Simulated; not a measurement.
# Sr4Pd4Al2, PBE: a self-consistent calculation at fixed positions

Program: an electronic-structure code (development build), plane waves with its own PAW datasets. The cell is strained, with displaced atoms. It was generated, and needn't be a real material.

## Input

Lengths are in Å, energies in eV and positions fractional. Keys for the starting density, mixing and convergence are left out.

```yaml
crystal:
  lattice:
    - [-5.281647, 0.037105, 3.069211]
    - [5.320393, -0.010783, 3.135978]
    - [-0.016453, 7.846201, 3.136528]
  atoms:
    - { symbol: Sr, position: [0.304608, 0.633014, 0.099649] }
    - { symbol: Sr, position: [0.734476, 0.406035, 0.899508] }
    - { symbol: Sr, position: [0.387543, 0.558762, 0.59709] }
    - { symbol: Sr, position: [0.146676, 0.985933, 0.404316] }
    - { symbol: Pd, position: [0.751474, 0.068795, 0.248931] }
    - { symbol: Pd, position: [0.310759, 0.997199, 0.757163] }
    - { symbol: Pd, position: [0.822149, 0.999423, 0.750304] }
    - { symbol: Pd, position: [0.749626, 0.571229, 0.247649] }
    - { symbol: Al, position: [0.005079, 0.002222, 0.001968] }
    - { symbol: Al, position: [0.756103, 0.252579, 0.495835] }
kpoints:
  mp_grid: { grid: [4, 4, 3], shift: [0.0, 0.0, 0.0] }
magnetization:
  spin_polarized: false
scf:
  occupations: { method: gaussian, width: 0.0161 }
  lower_state_search: "off"
hamiltonian:
  pseudopotentials: { kind: paw }
  xc: pbe
basis:
  ecutwfc: 420
```

## Result

- Free energy: -43149.8672 eV per cell, -4314.9867 eV per atom (its zero depends on the PAW datasets)
- Energy extrapolated to zero smearing: -43149.8669 eV per cell
- Valence electrons: 118
- k-points at the start of the run: 26
- Spin: not polarised

Electrons near each atom are the smooth valence density's integral over a sphere (radii in Å: Sr 1.40, Pd 1.40, Al 1.40). The spheres may overlap, only waves up to 11 Å⁻¹ are summed, and the values aren't ionic charges.

| Atom | Electrons |
|---|---|
| Sr 1 | 8.04 |
| Sr 2 | 8.03 |
| Sr 3 | 8.03 |
| Sr 4 | 8.04 |
| Pd 5 | 17.27 |
| Pd 6 | 17.26 |
| Pd 7 | 17.25 |
| Pd 8 | 17.26 |
| Al 9 | 2.15 |
| Al 10 | 2.07 |

Long-wave Fourier components of the smooth valence density, as its integral over the cell times exp(-iG·r), in electrons:

| h k l | d, Å | Re | Im |
|---|---|---|---|
| 0 0 1 | 7.833 | 0.92 | -0.01 |
| 1 -1 0 | 5.301 | 1.65 | 0.06 |
| 0 1 1 | 5.097 | -2.58 | 22.4 |
| 0 1 0 | 5.088 | 22.3 | 3.36 |
| 1 0 1 | 5.061 | 22.3 | 3.06 |
| 1 0 0 | 5.024 | -1.33 | 22.0 |
| 1 -1 1 | 4.409 | -6.99 | -0.66 |
| 1 -1 -1 | 4.371 | -8.69 | -1.11 |
| 0 0 2 | 3.916 | -45.1 | 0.71 |
| 0 1 2 | 3.754 | -19.8 | 10.8 |
| 1 0 2 | 3.751 | -9.28 | -20.4 |
| 0 1 -1 | 3.743 | -9.17 | -20.3 |
| 1 0 -1 | 3.706 | -20.9 | 8.67 |
| 1 -1 2 | 3.164 | 16.3 | -0.18 |

This state isn't known to be the ground state.
